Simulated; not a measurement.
# PbCsBr3Na2N4P2, r2SCAN: a self-consistent calculation at fixed positions

Program: an electronic-structure code (development build), plane waves with its own PAW datasets. The cell is a stack of two films. It was generated, and needn't be a real material.

## Input

Lengths are in Å, energies in eV and positions fractional. Keys for the starting density, mixing and convergence are left out.

```yaml
crystal:
  lattice:
    - [5.323125, 0.054167, 0.126748]
    - [-0.073993, -5.402884, 0.043678]
    - [0.249523, -0.086918, 10.462405]
  atoms:
    - { symbol: Pb, position: [0.634511, 0.316457, 0.466828] }
    - { symbol: Cs, position: [0.137895, 0.816178, 0.155672] }
    - { symbol: Br, position: [0.146225, 0.326969, 0.456326] }
    - { symbol: Br, position: [0.676546, 0.305949, 0.147742] }
    - { symbol: Br, position: [0.633139, 0.813719, 0.457382] }
    - { symbol: Na, position: [0.903248, 0.618901, 0.769238] }
    - { symbol: Na, position: [0.913338, 0.125898, 0.923046] }
    - { symbol: "N", position: [0.443875, 0.320648, 0.883495] }
    - { symbol: "N", position: [0.478923, 0.829327, 0.807961] }
    - { symbol: "N", position: [0.586177, 0.188698, 0.662871] }
    - { symbol: "N", position: [0.094469, 0.196856, 0.737385] }
    - { symbol: P, position: [0.384441, 0.1644, 0.773708] }
    - { symbol: P, position: [0.396801, 0.651863, 0.928381] }
kpoints:
  mp_grid: { grid: [4, 4, 2], shift: [0.0, 0.0, 0.0] }
magnetization:
  spin_polarized: false
scf:
  occupations: { method: cold, width: 0.0108 }
hamiltonian:
  pseudopotentials: { kind: paw }
  xc: r2scan
basis:
  ecutwfc: 500
```

## Result

- Free energy: -32021.5490 eV per cell, -2463.1961 eV per atom (its zero depends on the PAW datasets)
- Energy extrapolated to zero smearing: -32021.5491 eV per cell
- Valence electrons: 92
- k-points at the start of the run: 20
- Spin: not polarised

Electrons near each atom are the smooth valence density's integral over a sphere (radii in Å: Pb 1.40, Cs 1.40, Br 1.40, Na 1.40, N 1.02, P 1.39). The spheres may overlap, only waves up to 11 Å⁻¹ are summed, and the values aren't ionic charges.

| Atom | Electrons |
|---|---|
| Pb 1 | 12.08 |
| Cs 2 | 6.72 |
| Br 3 | 6.17 |
| Br 4 | 6.09 |
| Br 5 | 6.15 |
| Na 6 | 8.17 |
| Na 7 | 8.39 |
| N 8 | 5.25 |
| N 9 | 5.00 |
| N 10 | 5.08 |
| N 11 | 4.89 |
| P 12 | 8.07 |
| P 13 | 5.42 |

Long-wave Fourier components of the smooth valence density, as its integral over the cell times exp(-iG·r), in electrons:

| h k l | d, Å | Re | Im |
|---|---|---|---|
| 0 0 1 | 10.452 | -1.22 | 17.8 |
| 0 1 0 | 5.401 | -1.35 | -18.6 |
| 1 0 0 | 5.317 | -7.16 | 9.98 |
| 0 0 2 | 5.226 | 1.48 | 13.8 |
| 1 0 1 | 4.834 | 9.10 | -7.70 |
| 0 1 1 | 4.832 | 9.89 | 9.57 |
| 0 1 -1 | 4.765 | 1.51 | 5.75 |
| 1 0 -1 | 4.650 | 8.13 | -7.17 |
| 1 -1 0 | 3.836 | -4.08 | -7.15 |
| 1 0 2 | 3.820 | -8.67 | 3.51 |
| 0 1 2 | 3.789 | 1.28 | -11.5 |
| 1 1 0 | 3.744 | 7.62 | 1.92 |
| 0 1 -2 | 3.724 | -4.24 | -7.81 |
| 1 0 -2 | 3.641 | -5.88 | 8.61 |

This state isn't known to be the ground state.
